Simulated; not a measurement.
# LiBC4N4, PBE: a self-consistent calculation at fixed positions

Program: an electronic-structure code (development build), plane waves with its own PAW datasets. The cell matches entry 4308584 of the Crystallography Open Database, at 0.987 times its volume per atom.

## Input

Lengths are in Å, energies in eV and positions fractional. Keys for the starting density, mixing and convergence are left out.

```yaml
crystal:
  lattice:
    - [5.457566, 0.0, 0.0]
    - [0.0, 5.457566, 0.0]
    - [0.0, 0.0, 5.457566]
  atoms:
    - { symbol: Li, position: [0.5, 0.5, 0.5] }
    - { symbol: B, position: [0.0, 0.0, 0.0] }
    - { symbol: C, position: [0.83314, 0.16686, 0.16686] }
    - { symbol: C, position: [0.16686, 0.16686, 0.83314] }
    - { symbol: C, position: [0.16686, 0.83314, 0.16686] }
    - { symbol: C, position: [0.83314, 0.83314, 0.83314] }
    - { symbol: "N", position: [0.7129, 0.2871, 0.2871] }
    - { symbol: "N", position: [0.2871, 0.2871, 0.7129] }
    - { symbol: "N", position: [0.2871, 0.7129, 0.2871] }
    - { symbol: "N", position: [0.7129, 0.7129, 0.7129] }
kpoints:
  mp_grid: { grid: [4, 4, 4], shift: [0.5, 0.5, 0.5] }
magnetization:
  spin_polarized: false
scf:
  occupations: { method: fermi_dirac }
  lower_state_search: "off"
hamiltonian:
  pseudopotentials: { kind: paw }
  xc: pbe
basis:
  ecutwfc: 420
```

## Result

- Free energy: -2900.4152 eV per cell, -290.0415 eV per atom (its zero depends on the PAW datasets)
- Energy extrapolated to zero smearing: -2900.4152 eV per cell
- Valence electrons: 42
- k-points at the start of the run: 4
- Spin: not polarised

Electrons near each atom are the smooth valence density's integral over a sphere (radii in Å: Li 1.40, B 1.15, C 1.06, N 1.02). The spheres may overlap, only waves up to 11 Å⁻¹ are summed, and the values aren't ionic charges.

| Atom | Electrons |
|---|---|
| Li 1 | 3.39 |
| B 2 | 4.02 |
| C 3 | 4.85 |
| C 4 | 4.85 |
| C 5 | 4.85 |
| C 6 | 4.85 |
| N 7 | 5.35 |
| N 8 | 5.35 |
| N 9 | 5.35 |
| N 10 | 5.35 |

Long-wave Fourier components of the smooth valence density, as its integral over the cell times exp(-iG·r), in electrons:

| h k l | d, Å | Re | Im |
|---|---|---|---|
| 0 0 1 | 5.458 | 2.23 | 0.00 |
| 0 1 0 | 5.458 | 2.23 | 0.00 |
| 1 0 0 | 5.458 | 2.23 | 0.00 |
| 0 1 1 | 3.859 | 7.57 | 0.00 |
| 0 1 -1 | 3.859 | 7.57 | 0.00 |
| 1 0 1 | 3.859 | 7.57 | 0.00 |
| 1 0 -1 | 3.859 | 7.57 | 0.00 |
| 1 1 0 | 3.859 | 7.57 | 0.00 |
| 1 -1 0 | 3.859 | 7.57 | 0.00 |
| 1 1 1 | 3.151 | 0.59 | -19.1 |
| 1 1 -1 | 3.151 | 0.59 | 19.1 |
| 1 -1 1 | 3.151 | 0.59 | 19.1 |
| 1 -1 -1 | 3.151 | 0.59 | -19.1 |
| 0 0 2 | 2.729 | -12.1 | 0.00 |

This state isn't known to be the ground state.
